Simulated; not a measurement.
# Br8Th2, r2SCAN: a self-consistent calculation at fixed positions

Program: an electronic-structure code (development build), plane waves with its own PAW datasets. The cell is a known structure type with other elements put in, at an estimated volume. It was generated, and needn't be a real material.

## Input

Lengths are in Å, energies in eV and positions fractional. Keys for the starting density, mixing and convergence are left out.

```yaml
crystal:
  lattice:
    - [-4.391834, 4.391834, 3.870909]
    - [4.391834, -4.391834, 3.870909]
    - [4.391834, 4.391834, -3.870909]
  atoms:
    - { symbol: Br, position: [0.196, 0.916, 0.28] }
    - { symbol: Br, position: [0.666, 0.886, 0.22] }
    - { symbol: Br, position: [0.636, 0.916, 0.72] }
    - { symbol: Br, position: [0.666, 0.446, 0.78] }
    - { symbol: Br, position: [0.554, 0.334, 0.22] }
    - { symbol: Br, position: [0.084, 0.804, 0.72] }
    - { symbol: Br, position: [0.114, 0.334, 0.78] }
    - { symbol: Br, position: [0.084, 0.364, 0.28] }
    - { symbol: Th, position: [0.0, 0.0, 0.0] }
    - { symbol: Th, position: [0.75, 0.25, 0.5] }
kpoints:
  mp_grid: { grid: [3, 3, 3], shift: [0.0, 0.0, 0.0] }
magnetization:
  spin_polarized: false
scf:
  occupations: { method: fermi_dirac, width: 0.1265 }
  lower_state_search: "off"
hamiltonian:
  pseudopotentials: { kind: paw }
  xc: r2scan
basis:
  ecutwfc: 500
```

## Result

- Free energy: -48847.3807 eV per cell, -4884.7381 eV per atom (its zero depends on the PAW datasets)
- Energy extrapolated to zero smearing: -48847.3807 eV per cell
- Valence electrons: 80
- k-points at the start of the run: 6
- Spin: not polarised

Electrons near each atom are the smooth valence density's integral over a sphere (radii in Å: Br 1.40, Th 1.40). The spheres may overlap, only waves up to 11 Å⁻¹ are summed, and the values aren't ionic charges.

| Atom | Electrons |
|---|---|
| Br 1 | 6.29 |
| Br 2 | 6.29 |
| Br 3 | 6.29 |
| Br 4 | 6.29 |
| Br 5 | 6.29 |
| Br 6 | 6.29 |
| Br 7 | 6.29 |
| Br 8 | 6.29 |
| Th 9 | 8.84 |
| Th 10 | 8.84 |

Long-wave Fourier components of the smooth valence density, as its integral over the cell times exp(-iG·r), in electrons:

| h k l | d, Å | Re | Im |
|---|---|---|---|
| 0 1 0 | 5.808 | 9.59 | -9.59 |
| 0 1 -1 | 5.808 | 9.59 | 9.59 |
| 1 0 0 | 5.808 | 9.59 | 9.59 |
| 1 0 -1 | 5.808 | 9.59 | -9.59 |
| 1 -1 1 | 4.392 | 14.4 | 0.00 |
| 1 -1 -1 | 4.392 | 14.4 | 0.00 |
| 0 1 1 | 3.503 | 0.68 | 0.68 |
| 0 1 -2 | 3.503 | 0.68 | -0.68 |
| 1 0 1 | 3.503 | 0.68 | -0.68 |
| 1 0 -2 | 3.503 | 0.68 | 0.68 |
| 1 -2 0 | 3.503 | 0.68 | -0.68 |
| 1 -2 1 | 3.503 | 0.68 | 0.68 |
| 2 -1 0 | 3.503 | 0.68 | -0.68 |
| 2 -1 -1 | 3.503 | 0.68 | 0.68 |

This state isn't known to be the ground state.
